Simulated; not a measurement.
# As4Nb2Zr2Co4In2, PBE: a self-consistent calculation at fixed positions

Program: an electronic-structure code (development build), plane waves with its own PAW datasets. The cell is a stack of two films. It was generated, and needn't be a real material.

## Input

Lengths are in Å, energies in eV and positions fractional. Keys for the starting density, mixing and convergence are left out.

```yaml
crystal:
  lattice:
    - [3.717648, -0.036972, -0.012607]
    - [-1.89923, 4.345967, -0.016406]
    - [-0.047825, -0.078824, 14.735793]
  atoms:
    - { symbol: As, position: [0.595346, 0.378287, 0.368104] }
    - { symbol: As, position: [0.325609, 0.849256, 0.391624] }
    - { symbol: Nb, position: [0.108353, 0.557322, 0.237386] }
    - { symbol: Nb, position: [0.280936, 0.874764, 0.063694] }
    - { symbol: As, position: [0.815856, 0.996234, 0.197852] }
    - { symbol: As, position: [0.524328, 0.421751, 0.103124] }
    - { symbol: Zr, position: [0.889525, 0.018316, 0.564602] }
    - { symbol: Zr, position: [0.221811, 0.683734, 0.808518] }
    - { symbol: Co, position: [0.213207, 0.669493, 0.625677] }
    - { symbol: Co, position: [0.544142, 0.339226, 0.869961] }
    - { symbol: Co, position: [0.547817, 0.34117, 0.504257] }
    - { symbol: Co, position: [0.889447, 0.014224, 0.749388] }
    - { symbol: In, position: [0.548053, 0.3366, 0.685324] }
    - { symbol: In, position: [0.873136, 0.010273, 0.931153] }
kpoints:
  mp_grid: { grid: [5, 4, 2], shift: [0.0, 0.0, 0.5] }
magnetization:
  spin_polarized: false
scf:
  occupations: { method: fermi_dirac }
  lower_state_search: "off"
hamiltonian:
  pseudopotentials: { kind: paw }
  xc: pbe
basis:
  ecutwfc: 420
```

## Result

- Free energy: -68595.6239 eV per cell, -4899.6874 eV per atom (its zero depends on the PAW datasets)
- Energy extrapolated to zero smearing: -68595.4446 eV per cell
- Valence electrons: 204
- k-points at the start of the run: 20
- Spin: not polarised

Electrons near each atom are the smooth valence density's integral over a sphere (radii in Å: As 1.40, Nb 1.40, Zr 1.40, Co 1.39, In 1.40). The spheres may overlap, only waves up to 11 Å⁻¹ are summed, and the values aren't ionic charges.

| Atom | Electrons |
|---|---|
| As 1 | 14.63 |
| As 2 | 14.15 |
| Nb 3 | 11.50 |
| Nb 4 | 11.46 |
| As 5 | 14.33 |
| As 6 | 14.32 |
| Zr 7 | 10.28 |
| Zr 8 | 10.34 |
| Co 9 | 16.83 |
| Co 10 | 16.77 |
| Co 11 | 17.21 |
| Co 12 | 16.96 |
| In 13 | 11.98 |
| In 14 | 11.84 |

Long-wave Fourier components of the smooth valence density, as its integral over the cell times exp(-iG·r), in electrons:

| h k l | d, Å | Re | Im |
|---|---|---|---|
| 0 0 1 | 14.735 | -9.44 | 13.3 |
| 0 0 2 | 7.367 | -11.1 | -5.71 |
| 0 0 3 | 4.912 | -12.4 | -6.38 |
| 0 1 0 | 4.327 | -1.01 | -9.70 |
| 0 1 -1 | 4.163 | 5.31 | -5.27 |
| 0 1 1 | 4.139 | 15.9 | 6.93 |
| 0 1 -2 | 3.748 | -14.0 | -8.93 |
| 0 1 2 | 3.714 | 9.01 | -7.92 |
| 0 0 4 | 3.684 | -22.1 | 2.19 |
| 1 -1 0 | 3.439 | 0.49 | -18.8 |
| 1 0 0 | 3.392 | -23.8 | 4.98 |
| 1 -1 -1 | 3.351 | 17.9 | 0.92 |
| 1 -1 1 | 3.348 | 10.7 | 17.4 |
| 1 0 -1 | 3.313 | 8.91 | -1.20 |

This state isn't known to be the ground state.
